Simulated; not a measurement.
# Co2TbB2, PBE +U: a self-consistent calculation at fixed positions

Program: an electronic-structure code (development build), plane waves with its own PAW datasets. The cell is a known structure type with other elements put in, at an estimated volume. It was generated, and needn't be a real material.

## Input

Lengths are in Å, energies in eV and positions fractional. Keys for the starting density, mixing and convergence are left out.

```yaml
crystal:
  lattice:
    - [0.0, 3.50947853, 0.0]
    - [3.50947853, 0.0, 0.0]
    - [1.75473926, 1.75473926, -4.80599186]
  atoms:
    - { symbol: Co, position: [0.75, 0.25, 0.5], spin: 3.0 }
    - { symbol: Co, position: [0.25, 0.75, 0.5], spin: 3.0 }
    - { symbol: Tb, position: [0.0, 0.0, 0.0], spin: 6.0 }
    - { symbol: B, position: [0.375, 0.375, 0.25] }
    - { symbol: B, position: [0.625, 0.625, 0.75] }
kpoints:
  mp_grid: { grid: [6, 6, 4], shift: [0.0, 0.0, 0.5] }
magnetization:
  spin_polarized: true
scf:
  occupations: { method: fermi_dirac }
hamiltonian:
  pseudopotentials: { kind: paw }
  xc: pbe
  hubbard:
    projectors: all-electron-ortho-atomic
    sites: [{ species: Tb, l: f, u_eff: 6.84 }]
basis:
  ecutwfc: 420
```

## Result

- Free energy: -20509.7388 eV per cell, -4101.9478 eV per atom (its zero depends on the PAW datasets)
- Energy extrapolated to zero smearing: -20509.6870 eV per cell
- Valence electrons: 59
- k-points at the start of the run: 72 (the crystal's symmetry wasn't imposed)
- Spin: collinear
- Total spin moment of the cell: about 6.1 μB

Electrons near each atom are the smooth valence density's integral over a sphere (radii in Å: Co 1.39, Tb 1.40, B 1.15). The spheres may overlap, only waves up to 11 Å⁻¹ are summed, and the values aren't ionic charges. The spin moments are the program's own, from other spheres that don't overlap.

| Atom | Electrons | Spin moment, μB |
|---|---|---|
| Co 1 | 17.25 | -0.04 |
| Co 2 | 17.25 | -0.04 |
| Tb 3 | 16.77 | 6.03 |
| B 4 | 2.83 | -0.01 |
| B 5 | 2.83 | -0.01 |

Eigenvalues of the Hubbard occupation matrices (spin up; spin down):

- Tb 3 4f: 1.00 1.00 1.00 1.00 1.00 1.00 1.00; 0.00 0.00 0.01 0.01 0.01 0.01 1.00

Long-wave Fourier components of the smooth valence density, as its integral over the cell times exp(-iG·r), in electrons:

| h k l | d, Å | Re | Im |
|---|---|---|---|
| 0 0 1 | 4.806 | -14.8 | 0.00 |
| 0 1 0 | 3.297 | 10.1 | 0.00 |
| 1 0 0 | 3.297 | 10.1 | 0.00 |
| 0 1 1 | 3.297 | 10.1 | 0.00 |
| 1 0 1 | 3.297 | 10.1 | 0.00 |
| 1 1 1 | 2.482 | -10.9 | 0.00 |
| 1 -1 0 | 2.482 | -10.9 | 0.00 |
| 0 0 2 | 2.403 | 29.5 | 0.00 |
| 0 1 -1 | 2.366 | 10.4 | 0.00 |
| 1 0 -1 | 2.366 | 10.4 | 0.00 |
| 0 1 2 | 2.366 | 10.4 | 0.00 |
| 1 0 2 | 2.366 | 10.4 | 0.00 |
| 1 1 0 | 2.205 | 29.2 | 0.00 |
| 1 -1 1 | 2.205 | 29.2 | 0.00 |

This state isn't known to be the ground state. An open f shell has many self-consistent states, and a run often ends in a higher one.
